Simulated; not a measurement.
# HoSnAg2, PBE: a self-consistent calculation at fixed positions

Program: an electronic-structure code (development build), plane waves with its own PAW datasets. The cell is a known structure type with other elements put in, then strained and with its atoms displaced. It was generated, and needn't be a real material.

## Input

Lengths are in Å, energies in eV and positions fractional. Keys for the starting density, mixing and convergence are left out.

```yaml
crystal:
  lattice:
    - [-0.014286, 3.462491, 3.486619]
    - [3.483441, -0.025932, 3.498265]
    - [3.460376, 3.451072, -0.002867]
  atoms:
    - { symbol: Ho, position: [0.979499, 0.999257, 0.987704] }
    - { symbol: Sn, position: [0.507207, 0.457754, 0.509861] }
    - { symbol: Ag, position: [0.200058, 0.250438, 0.270275] }
    - { symbol: Ag, position: [0.716782, 0.70356, 0.780822] }
kpoints:
  mp_grid: { grid: [5, 5, 5], shift: [0.5, 0.5, 0.0] }
magnetization:
  spin_polarized: false
scf:
  occupations: { method: fermi_dirac }
  lower_state_search: "off"
hamiltonian:
  pseudopotentials: { kind: paw }
  xc: pbe
basis:
  ecutwfc: 420
```

## Result

- Free energy: -32523.6636 eV per cell, -8130.9159 eV per atom (its zero depends on the PAW datasets)
- Energy extrapolated to zero smearing: -32523.3063 eV per cell
- Valence electrons: 73
- k-points at the start of the run: 63
- Spin: not polarised

Electrons near each atom are the smooth valence density's integral over a sphere (radii in Å: Ho 1.40, Sn 1.40, Ag 1.40). The spheres may overlap, only waves up to 11 Å⁻¹ are summed, and the values aren't ionic charges.

| Atom | Electrons |
|---|---|
| Ho 1 | 19.02 |
| Sn 2 | 12.27 |
| Ag 3 | 18.14 |
| Ag 4 | 18.14 |

Long-wave Fourier components of the smooth valence density, as its integral over the cell times exp(-iG·r), in electrons:

| h k l | d, Å | Re | Im |
|---|---|---|---|
| 0 1 0 | 4.043 | 1.94 | -3.22 |
| 1 0 0 | 4.025 | 7.33 | 2.92 |
| 0 0 1 | 4.007 | 6.87 | 1.71 |
| 1 1 1 | 4.003 | 7.48 | 2.20 |
| 1 1 0 | 3.494 | -1.72 | -6.99 |
| 0 1 1 | 3.479 | -3.81 | 3.52 |
| 1 0 1 | 3.470 | -3.89 | -0.71 |
| 1 -1 0 | 2.470 | 38.7 | 1.85 |
| 1 2 1 | 2.468 | 36.8 | 13.2 |
| 0 1 -1 | 2.467 | 38.0 | 7.62 |
| 1 0 -1 | 2.462 | 37.7 | 9.45 |
| 2 1 1 | 2.457 | 36.2 | 14.9 |
| 1 1 2 | 2.444 | 38.7 | 5.71 |
| 1 2 0 | 2.111 | 8.68 | 1.02 |

This state isn't known to be the ground state.
